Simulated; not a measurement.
# Au3Sn3La3, LDA with spin-orbit coupling: a self-consistent calculation at fixed positions

Program: an electronic-structure code (development build), plane waves with its own PAW datasets. The cell is a known structure type with other elements put in, then strained and with its atoms displaced. It was generated, and needn't be a real material.

## Input

Lengths are in Å, energies in eV and positions fractional. Keys for the starting density, mixing and convergence are left out.

```yaml
crystal:
  lattice:
    - [7.865319, -0.033845, -0.064421]
    - [-3.96197, 6.68928, 0.081881]
    - [-0.035975, 0.032028, 4.331035]
  atoms:
    - { symbol: Au, position: [0.009096, 0.012512, 0.481945] }
    - { symbol: Sn, position: [0.238795, 0.998985, 0.989498] }
    - { symbol: Sn, position: [0.757493, 0.758769, 0.989639] }
    - { symbol: Sn, position: [0.011991, 0.252305, 0.00437] }
    - { symbol: Au, position: [0.346474, 0.673936, 0.999693] }
    - { symbol: Au, position: [0.663969, 0.336839, 0.013663] }
    - { symbol: La, position: [0.595645, 0.000271, 0.503407] }
    - { symbol: La, position: [0.409617, 0.410793, 0.489351] }
    - { symbol: La, position: [0.995475, 0.588773, 0.522307] }
kpoints:
  mp_grid: { grid: [3, 3, 4], shift: [0.0, 0.5, 0.5] }
magnetization:
  noncollinear: true
  spin_orbit: true
scf:
  occupations: { method: fermi_dirac }
hamiltonian:
  pseudopotentials: { kind: paw_fr }
  xc: lda
basis:
  ecutwfc: 420
```

## Result

- Free energy: -74598.7745 eV per cell, -8288.7527 eV per atom (its zero depends on the PAW datasets)
- Energy extrapolated to zero smearing: -74598.6660 eV per cell
- Valence electrons: 132
- k-points at the start of the run: 18
- Spin: spinor wavefunctions, with every site's spin moment under 0.01 μB

Electrons near each atom are the smooth valence density's integral over a sphere (radii in Å: Au 1.40, Sn 1.40, La 1.40). The spheres may overlap, only waves up to 11 Å⁻¹ are summed, and the values aren't ionic charges.

| Atom | Electrons |
|---|---|
| Au 1 | 17.98 |
| Sn 2 | 12.31 |
| Sn 3 | 12.32 |
| Sn 4 | 12.33 |
| Au 5 | 17.91 |
| Au 6 | 17.90 |
| La 7 | 8.19 |
| La 8 | 8.21 |
| La 9 | 8.19 |

Long-wave Fourier components of the smooth valence density, as the integral over the cell of the density times exp(-iG·r), in electrons:

| h k l | d, Å | Re | Im |
|---|---|---|---|
| 1 -1 0 | 6.801 | 9.25 | 0.61 |
| 1 0 0 | 6.750 | 6.41 | -0.80 |
| 0 1 0 | 6.672 | 7.04 | -0.75 |
| 0 0 1 | 4.330 | 27.1 | -1.23 |
| 2 -1 0 | 3.932 | 26.8 | 5.08 |
| 1 -2 0 | 3.886 | 26.3 | -5.37 |
| 1 1 0 | 3.857 | 24.9 | -11.1 |
| 1 -1 -1 | 3.689 | -12.3 | 1.17 |
| 0 1 1 | 3.657 | -15.8 | 1.14 |
| 1 0 -1 | 3.656 | -14.7 | 0.39 |
| 1 0 1 | 3.634 | -13.3 | 0.05 |
| 1 -1 1 | 3.617 | -11.8 | -1.73 |
| 0 1 -1 | 3.608 | -10.6 | 2.10 |
| 2 -2 0 | 3.400 | -2.22 | 0.63 |

This state isn't known to be the ground state.
